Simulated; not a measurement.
# PrNi4P3, PBE: a self-consistent calculation at fixed positions

Program: an electronic-structure code (development build), plane waves with its own PAW datasets. The cell is a known structure type with other elements put in, then strained and with its atoms displaced. It was generated, and needn't be a real material.

## Input

Lengths are in Å, energies in eV and positions fractional. Keys for the starting density, mixing and convergence are left out.

```yaml
crystal:
  lattice:
    - [3.914909, 0.002797, 0.00014]
    - [0.002797, 3.918633, -0.001886]
    - [0.000256, -0.003458, 7.199774]
  atoms:
    - { symbol: Pr, position: [0.002199, 0.998616, 0.504071] }
    - { symbol: Ni, position: [0.514153, 0.991874, 0.179291] }
    - { symbol: Ni, position: [0.010241, 0.505974, 0.176912] }
    - { symbol: Ni, position: [0.499475, 0.00267, 0.824709] }
    - { symbol: Ni, position: [0.990059, 0.501145, 0.82393] }
    - { symbol: P, position: [0.004747, 0.011859, 0.999072] }
    - { symbol: P, position: [0.502995, 0.498067, 0.347745] }
    - { symbol: P, position: [0.497998, 0.495052, 0.650981] }
kpoints:
  mp_grid: { grid: [5, 5, 3], shift: [0.5, 0.0, 0.0] }
magnetization:
  spin_polarized: false
scf:
  occupations: { method: fermi_dirac, width: 0.0452 }
  lower_state_search: "off"
hamiltonian:
  pseudopotentials: { kind: paw }
  xc: pbe
basis:
  ecutwfc: 420
```

## Result

- Free energy: -32566.2871 eV per cell, -4070.7859 eV per atom (its zero depends on the PAW datasets)
- Energy extrapolated to zero smearing: -32566.2316 eV per cell
- Valence electrons: 100
- k-points at the start of the run: 38
- Spin: not polarised

Electrons near each atom are the smooth valence density's integral over a sphere (radii in Å: Pr 1.40, Ni 1.38, P 1.39). The spheres may overlap, only waves up to 11 Å⁻¹ are summed, and the values aren't ionic charges.

| Atom | Electrons |
|---|---|
| Pr 1 | 10.62 |
| Ni 2 | 18.00 |
| Ni 3 | 18.01 |
| Ni 4 | 18.02 |
| Ni 5 | 18.01 |
| P 6 | 5.01 |
| P 7 | 5.09 |
| P 8 | 5.08 |

Long-wave Fourier components of the smooth valence density, as its integral over the cell times exp(-iG·r), in electrons:

| h k l | d, Å | Re | Im |
|---|---|---|---|
| 0 0 1 | 7.200 | 18.6 | 0.06 |
| 0 1 0 | 3.919 | 4.90 | 0.94 |
| 1 0 0 | 3.915 | 4.91 | 1.10 |
| 0 0 2 | 3.600 | -27.8 | 0.20 |
| 0 1 -1 | 3.443 | -3.24 | 0.25 |
| 0 1 1 | 3.441 | -0.60 | 0.40 |
| 1 0 1 | 3.439 | -2.02 | 0.81 |
| 1 0 -1 | 3.439 | -1.27 | 0.27 |
| 1 1 0 | 2.772 | -43.0 | 1.16 |
| 1 -1 0 | 2.768 | -42.9 | 0.90 |
| 0 1 -2 | 2.652 | 5.46 | -0.78 |
| 1 0 2 | 2.650 | 6.39 | -1.34 |
| 1 0 -2 | 2.650 | 7.23 | -0.22 |
| 0 1 2 | 2.650 | 7.38 | -0.56 |

This state isn't known to be the ground state.
